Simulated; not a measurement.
# Pr2Ni2F6, a composed functional: a self-consistent calculation at fixed positions

Program: an electronic-structure code (development build), plane waves with its own PAW datasets. The cell is a known structure type with other elements put in, at an estimated volume. It was generated, and needn't be a real material.

## Input

Lengths are in Å, energies in eV and positions fractional. Keys for the starting density, mixing and convergence are left out.

```yaml
crystal:
  lattice:
    - [2.84204, 1.64085, 4.549805]
    - [-2.84204, 1.64085, 4.549805]
    - [0.0, -3.281701, 4.549805]
  atoms:
    - { symbol: Pr, position: [0.25, 0.25, 0.25] }
    - { symbol: Pr, position: [0.75, 0.75, 0.75] }
    - { symbol: Ni, position: [0.0, 0.0, 0.0] }
    - { symbol: Ni, position: [0.5, 0.5, 0.5] }
    - { symbol: F, position: [0.6946, 0.8054, 0.25] }
    - { symbol: F, position: [0.25, 0.6946, 0.8054] }
    - { symbol: F, position: [0.8054, 0.25, 0.6946] }
    - { symbol: F, position: [0.3054, 0.1946, 0.75] }
    - { symbol: F, position: [0.75, 0.3054, 0.1946] }
    - { symbol: F, position: [0.1946, 0.75, 0.3054] }
kpoints:
  mp_grid: { grid: [4, 4, 4], shift: [0.5, 0.5, 0.5] }
magnetization:
  spin_polarized: false
scf:
  occupations: { method: fermi_dirac }
  lower_state_search: standard
hamiltonian:
  pseudopotentials: { kind: paw }
  xc: { exchange: r2scan, correlation: pbe }
basis:
  ecutwfc: 500
```

## Result

- Free energy: -30445.1534 eV per cell, -3044.5153 eV per atom (its zero depends on the PAW datasets)
- Energy extrapolated to zero smearing: -30444.6891 eV per cell
- Valence electrons: 104
- k-points at the start of the run: 32 (the crystal's symmetry wasn't imposed)
- Spin: not polarised

Electrons near each atom are the smooth valence density's integral over a sphere (radii in Å: Pr 1.40, Ni 1.38, F 0.96). The spheres may overlap, only waves up to 11 Å⁻¹ are summed, and the values aren't ionic charges.

| Atom | Electrons |
|---|---|
| Pr 1 | 10.40 |
| Pr 2 | 10.40 |
| Ni 3 | 17.99 |
| Ni 4 | 17.99 |
| F 5 | 6.78 |
| F 6 | 6.78 |
| F 7 | 6.78 |
| F 8 | 6.78 |
| F 9 | 6.78 |
| F 10 | 6.78 |

Long-wave Fourier components of the smooth valence density, as its integral over the cell times exp(-iG·r), in electrons:

| h k l | d, Å | Re | Im |
|---|---|---|---|
| 0 1 1 | 3.992 | 25.7 | 0.00 |
| 1 0 1 | 3.992 | 25.7 | 0.00 |
| 1 1 0 | 3.992 | 25.7 | 0.00 |
| 1 -1 0 | 2.842 | 25.6 | 0.00 |
| 0 1 -1 | 2.842 | 25.6 | 0.00 |
| 1 0 -1 | 2.842 | 25.6 | 0.00 |
| 1 2 1 | 2.804 | 27.7 | 0.00 |
| 2 1 1 | 2.804 | 27.7 | 0.00 |
| 1 1 2 | 2.804 | 27.7 | 0.00 |
| 0 2 1 | 2.410 | 12.7 | 0.00 |
| 2 0 1 | 2.410 | -12.7 | 0.00 |
| 0 1 2 | 2.410 | -12.7 | 0.00 |
| 1 0 2 | 2.410 | 12.7 | 0.00 |
| 1 2 0 | 2.410 | -12.7 | 0.00 |

This state isn't known to be the ground state.
